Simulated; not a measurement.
# Sn2ZnNa6, r2SCAN: a self-consistent calculation at fixed positions

Program: an electronic-structure code (development build), plane waves with its own PAW datasets. The cell is strained, with displaced atoms. It was generated, and needn't be a real material.

## Input

Lengths are in Å, energies in eV and positions fractional. Keys for the starting density, mixing and convergence are left out.

```yaml
crystal:
  lattice:
    - [0.039435, 5.231319, 0.020798]
    - [4.81106, -2.579358, -0.049568]
    - [1.325598, -0.025627, -9.001306]
  atoms:
    - { symbol: Sn, position: [0.148187, 0.294057, 0.752965] }
    - { symbol: Sn, position: [0.860749, 0.71598, 0.251296] }
    - { symbol: Zn, position: [0.995804, 0.998568, 0.007541] }
    - { symbol: Na, position: [0.472992, 0.942472, 0.720894] }
    - { symbol: Na, position: [0.530938, 0.060542, 0.281032] }
    - { symbol: Na, position: [0.290295, 0.589486, 0.069277] }
    - { symbol: Na, position: [0.70935, 0.419573, 0.925685] }
    - { symbol: Na, position: [0.16825, 0.342562, 0.412196] }
    - { symbol: Na, position: [0.833113, 0.64785, 0.590042] }
kpoints:
  mp_grid: { grid: [4, 4, 2], shift: [0.5, 0.0, 0.0] }
magnetization:
  spin_polarized: false
scf:
  occupations: { method: fermi_dirac }
  lower_state_search: "off"
hamiltonian:
  pseudopotentials: { kind: paw }
  xc: r2scan
basis:
  ecutwfc: 500
```

## Result

- Free energy: -24336.4524 eV per cell, -2704.0503 eV per atom (its zero depends on the PAW datasets)
- Energy extrapolated to zero smearing: -24336.4424 eV per cell
- Valence electrons: 94
- k-points at the start of the run: 16
- Spin: not polarised

Electrons near each atom are the smooth valence density's integral over a sphere (radii in Å: Sn 1.40, Zn 1.40, Na 1.40). The spheres may overlap, only waves up to 11 Å⁻¹ are summed, and the values aren't ionic charges.

| Atom | Electrons |
|---|---|
| Sn 1 | 12.36 |
| Sn 2 | 12.39 |
| Zn 3 | 11.33 |
| Na 4 | 8.31 |
| Na 5 | 8.31 |
| Na 6 | 8.31 |
| Na 7 | 8.31 |
| Na 8 | 8.26 |
| Na 9 | 8.27 |

Long-wave Fourier components of the smooth valence density, as its integral over the cell times exp(-iG·r), in electrons:

| h k l | d, Å | Re | Im |
|---|---|---|---|
| 0 0 1 | 8.990 | 9.27 | -0.17 |
| 0 1 0 | 4.773 | -3.01 | 0.24 |
| 1 0 0 | 4.619 | 12.5 | 0.03 |
| 1 -1 0 | 4.556 | 10.9 | -0.08 |
| 0 1 1 | 4.513 | 15.5 | -1.08 |
| 0 0 2 | 4.495 | -9.98 | 0.01 |
| 1 0 1 | 4.225 | 8.95 | -1.01 |
| 1 -1 -1 | 4.203 | 9.42 | 1.14 |
| 1 0 -1 | 4.000 | -2.75 | 0.90 |
| 0 1 -1 | 3.970 | -8.56 | 2.05 |
| 1 -1 1 | 3.938 | -2.12 | -0.09 |
| 0 1 2 | 3.557 | 8.37 | -0.74 |
| 1 -1 -2 | 3.337 | 10.9 | 0.53 |
| 1 0 2 | 3.335 | 11.0 | -0.97 |

This state isn't known to be the ground state.
